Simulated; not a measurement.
# SiCaGa, PBE: a self-consistent calculation at fixed positions

Program: an electronic-structure code (development build), plane waves with its own PAW datasets. The cell is a known structure type with other elements put in, then strained and with its atoms displaced. It was generated, and needn't be a real material.

## Input

Lengths are in Å, energies in eV and positions fractional. Keys for the starting density, mixing and convergence are left out.

```yaml
crystal:
  lattice:
    - [-0.062803, 3.187678, 3.292507]
    - [3.280385, 0.014509, 3.215196]
    - [3.407177, 3.237157, -0.112282]
  atoms:
    - { symbol: Si, position: [0.506194, 0.497587, 0.511771] }
    - { symbol: Ca, position: [0.97043, 0.016682, 0.002344] }
    - { symbol: Ga, position: [0.239932, 0.248767, 0.265014] }
kpoints:
  mp_grid: { grid: [5, 5, 5], shift: [0.0, 0.0, 0.0] }
magnetization:
  spin_polarized: false
scf:
  occupations: { method: fermi_dirac }
  lower_state_search: "off"
hamiltonian:
  pseudopotentials: { kind: paw }
  xc: pbe
basis:
  ecutwfc: 420
```

## Result

- Free energy: -6236.0411 eV per cell, -2078.6804 eV per atom (its zero depends on the PAW datasets)
- Energy extrapolated to zero smearing: -6236.0206 eV per cell
- Valence electrons: 27
- k-points at the start of the run: 63
- Spin: not polarised

Electrons near each atom are the smooth valence density's integral over a sphere (radii in Å: Si 1.40, Ca 1.40, Ga 1.40). The spheres may overlap, only waves up to 11 Å⁻¹ are summed, and the values aren't ionic charges.

| Atom | Electrons |
|---|---|
| Si 1 | 2.99 |
| Ca 2 | 8.51 |
| Ga 3 | 11.99 |

Long-wave Fourier components of the smooth valence density, as its integral over the cell times exp(-iG·r), in electrons:

| h k l | d, Å | Re | Im |
|---|---|---|---|
| 0 0 1 | 3.912 | 3.92 | -10.2 |
| 1 0 0 | 3.834 | 5.37 | -8.85 |
| 1 1 1 | 3.744 | 5.04 | 10.7 |
| 0 1 0 | 3.722 | 4.84 | -10.8 |
| 0 1 1 | 3.371 | -2.12 | 0.01 |
| 1 1 0 | 3.306 | -2.18 | -0.21 |
| 1 0 1 | 3.205 | -2.40 | 1.14 |
| 1 0 -1 | 2.430 | 12.8 | 2.17 |
| 1 1 2 | 2.345 | 12.4 | -0.73 |
| 0 1 -1 | 2.312 | 12.2 | 0.41 |
| 1 -1 0 | 2.301 | 12.0 | 1.65 |
| 1 2 1 | 2.296 | 12.2 | -0.31 |
| 2 1 1 | 2.290 | 12.0 | 1.34 |
| 0 1 2 | 2.065 | 4.99 | 6.43 |

This state isn't known to be the ground state.
